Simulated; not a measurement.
# O4Cs4Cu4, PBE +U: a self-consistent calculation at fixed positions

Program: an electronic-structure code (development build), plane waves with its own PAW datasets. The cell matches entry 1536681 of the Crystallography Open Database, at 1.037 times its volume per atom. It carries a charge of -1 e.

## Input

Lengths are in Å, energies in eV and positions fractional. Keys for the starting density, mixing and convergence are left out.

```yaml
crystal:
  lattice:
    - [-5.14794121, 5.18134311, 2.98542127]
    - [0.0, -5.18134311, 2.98542127]
    - [-5.14794121, -5.18134311, -2.98542127]
  atoms:
    - { symbol: O, position: [0.30895, 0.1337, 0.44105] }
    - { symbol: O, position: [0.80895, 0.1337, 0.94105] }
    - { symbol: O, position: [0.19185, 0.8679, 0.05815] }
    - { symbol: O, position: [0.69185, 0.8679, 0.55815] }
    - { symbol: Cs, position: [0.03875, 0.6725, 0.71125] }
    - { symbol: Cs, position: [0.53875, 0.6725, 0.21125] }
    - { symbol: Cs, position: [0.46125, 0.3275, 0.78875] }
    - { symbol: Cs, position: [0.96125, 0.3275, 0.28875] }
    - { symbol: Cu, position: [0.0031, 0.0062, 0.9969] }
    - { symbol: Cu, position: [0.5031, 0.0062, 0.4969] }
    - { symbol: Cu, position: [0.2531, 0.0062, 0.2469] }
    - { symbol: Cu, position: [0.7531, 0.0062, 0.7469] }
kpoints:
  mp_grid: { grid: [3, 4, 3], shift: [0.0, 0.5, 0.0] }
magnetization:
  spin_polarized: true
scf:
  occupations: { method: fermi_dirac }
hamiltonian:
  pseudopotentials: { kind: paw }
  xc: pbe
  hubbard:
    projectors: all-electron-ortho-atomic
    sites: [{ species: Cu, l: d, u: 3.3, j: 0.51 }]
total_charge: -1
basis:
  ecutwfc: 420
```

## Result

- Free energy: -51445.8035 eV per cell, -4287.1503 eV per atom (its zero depends on the PAW datasets)
- Energy extrapolated to zero smearing: -51445.7644 eV per cell
- Valence electrons: 137
- k-points at the start of the run: 12
- Spin: collinear, with every site's spin moment under 0.01 μB

Electrons near each atom are the smooth valence density's integral over a sphere (radii in Å: O 0.95, Cs 1.40, Cu 1.40). The spheres may overlap, only waves up to 11 Å⁻¹ are summed, and the values aren't ionic charges.

| Atom | Electrons |
|---|---|
| O 1 | 5.60 |
| O 2 | 5.60 |
| O 3 | 5.60 |
| O 4 | 5.60 |
| Cs 5 | 6.73 |
| Cs 6 | 6.73 |
| Cs 7 | 6.73 |
| Cs 8 | 6.73 |
| Cu 9 | 18.98 |
| Cu 10 | 18.98 |
| Cu 11 | 18.98 |
| Cu 12 | 18.98 |

Long-wave Fourier components of the smooth valence density, as the integral over the cell of the density times exp(-iG·r), in electrons:

| h k l | d, Å | Re | Im |
|---|---|---|---|
| 1 -1 -1 | 5.181 | 53.0 | 0.00 |
| 0 1 0 | 5.173 | 72.7 | -2.77 |
| 1 0 -1 | 5.173 | 72.7 | -2.77 |
| 0 1 2 | 3.652 | 33.9 | 0.00 |
| 2 -1 0 | 3.652 | -33.9 | 0.00 |
| 0 0 2 | 3.649 | 0.20 | 0.07 |
| 1 -1 1 | 3.649 | -0.21 | -0.07 |
| 2 0 0 | 3.649 | -0.20 | 0.07 |
| 1 1 1 | 3.649 | 0.21 | -0.07 |
| 1 -2 -1 | 2.990 | 55.3 | 2.20 |
| 2 -1 -2 | 2.990 | 55.3 | -2.20 |
| 1 1 -1 | 2.985 | 87.4 | -4.70 |
| 2 -2 -2 | 2.591 | 35.3 | 0.00 |
| 0 2 0 | 2.587 | 47.4 | -4.18 |

This state isn't known to be the ground state.
